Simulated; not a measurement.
# Mg2Na2Sb2, PBE: a self-consistent calculation at fixed positions

Program: an electronic-structure code (development build), plane waves with its own PAW datasets. The cell is strained, with displaced atoms. It was generated, and needn't be a real material.

## Input

Lengths are in Å, energies in eV and positions fractional. Keys for the starting density, mixing and convergence are left out.

```yaml
crystal:
  lattice:
    - [4.695255, -0.057186, -0.034377]
    - [-0.057186, 4.545888, -0.004809]
    - [-0.056446, -0.007896, 7.576042]
  atoms:
    - { symbol: Mg, position: [0.983774, 0.011232, 0.012579] }
    - { symbol: Mg, position: [0.455436, 0.423181, 0.016038] }
    - { symbol: Na, position: [0.522294, 0.994595, 0.634441] }
    - { symbol: Na, position: [0.949134, 0.503203, 0.379912] }
    - { symbol: Sb, position: [0.510559, 0.956801, 0.235514] }
    - { symbol: Sb, position: [0.97889, 0.470241, 0.779724] }
kpoints:
  mp_grid: { grid: [4, 4, 3], shift: [0.0, 0.0, 0.0] }
magnetization:
  spin_polarized: false
scf:
  occupations: { method: fermi_dirac }
  lower_state_search: "off"
hamiltonian:
  pseudopotentials: { kind: paw }
  xc: pbe
basis:
  ecutwfc: 420
```

## Result

- Free energy: -19792.0754 eV per cell, -3298.6792 eV per atom (its zero depends on the PAW datasets)
- Energy extrapolated to zero smearing: -19792.0742 eV per cell
- Valence electrons: 68
- k-points at the start of the run: 26
- Spin: not polarised

Electrons near each atom are the smooth valence density's integral over a sphere (radii in Å: Mg 1.40, Na 1.40, Sb 1.40). The spheres may overlap, only waves up to 11 Å⁻¹ are summed, and the values aren't ionic charges.

| Atom | Electrons |
|---|---|
| Mg 1 | 8.96 |
| Mg 2 | 8.96 |
| Na 3 | 8.23 |
| Na 4 | 8.24 |
| Sb 5 | 13.26 |
| Sb 6 | 13.23 |

Long-wave Fourier components of the smooth valence density, as the integral over the cell of the density times exp(-iG·r), in electrons:

| h k l | d, Å | Re | Im |
|---|---|---|---|
| 0 0 1 | 7.575 | 10.5 | -1.30 |
| 1 0 0 | 4.694 | -0.12 | 4.40 |
| 0 1 0 | 4.545 | 0.71 | -3.08 |
| 1 0 -1 | 4.017 | 1.11 | -15.0 |
| 1 0 1 | 3.964 | 1.02 | 8.15 |
| 0 1 -1 | 3.901 | -4.06 | 5.78 |
| 0 1 1 | 3.893 | 4.71 | -14.9 |
| 0 0 2 | 3.788 | -5.46 | -0.78 |
| 1 -1 0 | 3.306 | -17.5 | 2.41 |
| 1 1 0 | 3.225 | -19.0 | -0.91 |
| 1 -1 -1 | 3.040 | 20.4 | 3.24 |
| 1 -1 1 | 3.021 | 20.4 | -1.21 |
| 1 1 -1 | 2.980 | 19.1 | 6.61 |
| 1 0 -2 | 2.969 | 3.73 | -20.7 |

This state isn't known to be the ground state.
